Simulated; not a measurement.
# Br6V2Rb2, r2SCAN: a self-consistent calculation at fixed positions

Program: an electronic-structure code (development build), plane waves with its own PAW datasets. The cell is a crystal's, with a point defect. It was generated, and needn't be a real material.

## Input

Lengths are in Å, energies in eV and positions fractional. Keys for the starting density, mixing and convergence are left out.

```yaml
crystal:
  lattice:
    - [7.230661, 0.141602, -0.03688]
    - [-3.4927, 6.168985, 0.152549]
    - [-0.031264, 0.131276, 6.534774]
  atoms:
    - { symbol: Br, position: [0.013982, 0.003893, 0.013668] }
    - { symbol: V, position: [0.980695, 0.00433, 0.499727] }
    - { symbol: Rb, position: [0.347604, 0.696408, 0.735393] }
    - { symbol: Rb, position: [0.663247, 0.344419, 0.241527] }
    - { symbol: Br, position: [0.176003, 0.345187, 0.258325] }
    - { symbol: Br, position: [0.838573, 0.159532, 0.745441] }
    - { symbol: V, position: [0.669195, 0.829478, 0.255891] }
    - { symbol: Br, position: [0.841359, 0.660523, 0.734373] }
    - { symbol: Br, position: [0.181293, 0.843301, 0.281934] }
    - { symbol: Br, position: [0.331431, 0.172021, 0.719709] }
kpoints:
  mp_grid: { grid: [3, 3, 3], shift: [0.5, 0.0, 0.0] }
magnetization:
  spin_polarized: false
scf:
  occupations: { method: fermi_dirac, width: 0.0549 }
  lower_state_search: "off"
hamiltonian:
  pseudopotentials: { kind: paw }
  xc: r2scan
basis:
  ecutwfc: 500
```

## Result

- Free energy: -29149.9831 eV per cell, -2914.9983 eV per atom (its zero depends on the PAW datasets)
- Energy extrapolated to zero smearing: -29149.9297 eV per cell
- Valence electrons: 86
- k-points at the start of the run: 14
- Spin: not polarised

Electrons near each atom are the smooth valence density's integral over a sphere (radii in Å: Br 1.40, V 1.40, Rb 1.40). The spheres may overlap, only waves up to 11 Å⁻¹ are summed, and the values aren't ionic charges.

| Atom | Electrons |
|---|---|
| Br 1 | 6.19 |
| V 2 | 11.95 |
| Rb 3 | 7.45 |
| Rb 4 | 7.45 |
| Br 5 | 6.14 |
| Br 6 | 6.14 |
| V 7 | 11.70 |
| Br 8 | 6.12 |
| Br 9 | 6.13 |
| Br 10 | 6.16 |

Long-wave Fourier components of the smooth valence density, as the integral over the cell of the density times exp(-iG·r), in electrons:

| h k l | d, Å | Re | Im |
|---|---|---|---|
| 0 0 1 | 6.530 | -9.98 | -6.14 |
| 1 0 0 | 6.362 | 12.1 | 5.46 |
| 0 1 0 | 6.232 | 18.8 | 5.30 |
| 1 -1 0 | 6.147 | 18.7 | 5.43 |
| 0 1 1 | 4.606 | -4.11 | -2.74 |
| 1 0 1 | 4.583 | 1.11 | 2.74 |
| 1 -1 -1 | 4.545 | -8.33 | 3.05 |
| 1 0 -1 | 4.531 | -12.3 | -2.74 |
| 0 1 -1 | 4.417 | -8.83 | 0.70 |
| 1 -1 1 | 4.410 | -3.19 | -5.56 |
| 1 1 0 | 3.665 | 9.68 | -0.71 |
| 2 -1 0 | 3.613 | 9.55 | 3.44 |
| 1 -2 0 | 3.542 | 20.5 | 3.88 |
| 0 0 2 | 3.265 | -22.0 | -1.60 |

This state isn't known to be the ground state.
